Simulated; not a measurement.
# Yb2Nb2O8, PBE: a self-consistent calculation at fixed positions

Program: an electronic-structure code (development build), plane waves with its own PAW datasets. The cell is a known structure type with other elements put in, at an estimated volume. It was generated, and needn't be a real material.

## Input

Lengths are in Å, energies in eV and positions fractional. Keys for the starting density, mixing and convergence are left out.

```yaml
crystal:
  lattice:
    - [-0.152965, 5.4373, 3.488801]
    - [3.626363, 0.0, 3.488801]
    - [3.932292, 0.0, -3.488801]
  atoms:
    - { symbol: Yb, position: [0.7526, 0.6237, 0.1263] }
    - { symbol: Yb, position: [0.2474, 0.3763, 0.8737] }
    - { symbol: Nb, position: [0.7156, 0.1422, 0.6078] }
    - { symbol: Nb, position: [0.2844, 0.8578, 0.3922] }
    - { symbol: O, position: [0.5636, 0.4299, 0.779] }
    - { symbol: O, position: [0.5636, 0.0065, 0.2846] }
    - { symbol: O, position: [0.4364, 0.5701, 0.221] }
    - { symbol: O, position: [0.4364, 0.9935, 0.7154] }
    - { symbol: O, position: [0.9198, 0.2878, 0.5543] }
    - { symbol: O, position: [0.9198, 0.7924, 0.8655] }
    - { symbol: O, position: [0.0802, 0.7122, 0.4457] }
    - { symbol: O, position: [0.0802, 0.2076, 0.1345] }
kpoints:
  mp_grid: { grid: [4, 4, 4], shift: [0.5, 0.0, 0.0] }
magnetization:
  spin_polarized: false
scf:
  occupations: { method: fermi_dirac }
  lower_state_search: "off"
hamiltonian:
  pseudopotentials: { kind: paw }
  xc: pbe
basis:
  ecutwfc: 420
```

## Result

- Free energy: -41248.5498 eV per cell, -3437.3792 eV per atom (its zero depends on the PAW datasets)
- Energy extrapolated to zero smearing: -41248.2476 eV per cell
- Valence electrons: 122
- k-points at the start of the run: 22
- Spin: not polarised

Electrons near each atom are the smooth valence density's integral over a sphere (radii in Å: Yb 1.40, Nb 1.40, O 0.95). The spheres may overlap, only waves up to 11 Å⁻¹ are summed, and the values aren't ionic charges.

| Atom | Electrons |
|---|---|
| Yb 1 | 22.05 |
| Yb 2 | 22.05 |
| Nb 3 | 12.45 |
| Nb 4 | 12.45 |
| O 5 | 5.77 |
| O 6 | 5.77 |
| O 7 | 5.77 |
| O 8 | 5.77 |
| O 9 | 5.80 |
| O 10 | 5.80 |
| O 11 | 5.80 |
| O 12 | 5.80 |

Long-wave Fourier components of the smooth valence density, as its integral over the cell times exp(-iG·r), in electrons:

| h k l | d, Å | Re | Im |
|---|---|---|---|
| 1 0 0 | 5.437 | -4.68 | 0.00 |
| 1 0 -1 | 4.721 | -9.80 | 0.00 |
| 0 0 1 | 4.721 | 9.80 | 0.00 |
| 0 1 0 | 4.555 | -15.1 | 0.00 |
| 1 1 0 | 4.555 | -15.1 | 0.00 |
| 1 1 1 | 3.101 | -47.3 | 0.00 |
| 1 -1 -1 | 3.101 | 47.3 | 0.00 |
| 2 0 -1 | 2.981 | -10.9 | 0.00 |
| 1 0 1 | 2.981 | 10.9 | 0.00 |
| 1 -1 0 | 2.938 | 8.43 | 0.00 |
| 2 1 0 | 2.938 | 8.43 | 0.00 |
| 2 1 -1 | 2.936 | 44.7 | 0.00 |
| 0 1 -1 | 2.936 | -44.7 | 0.00 |
| 2 0 0 | 2.719 | -20.8 | 0.00 |

This state isn't known to be the ground state.
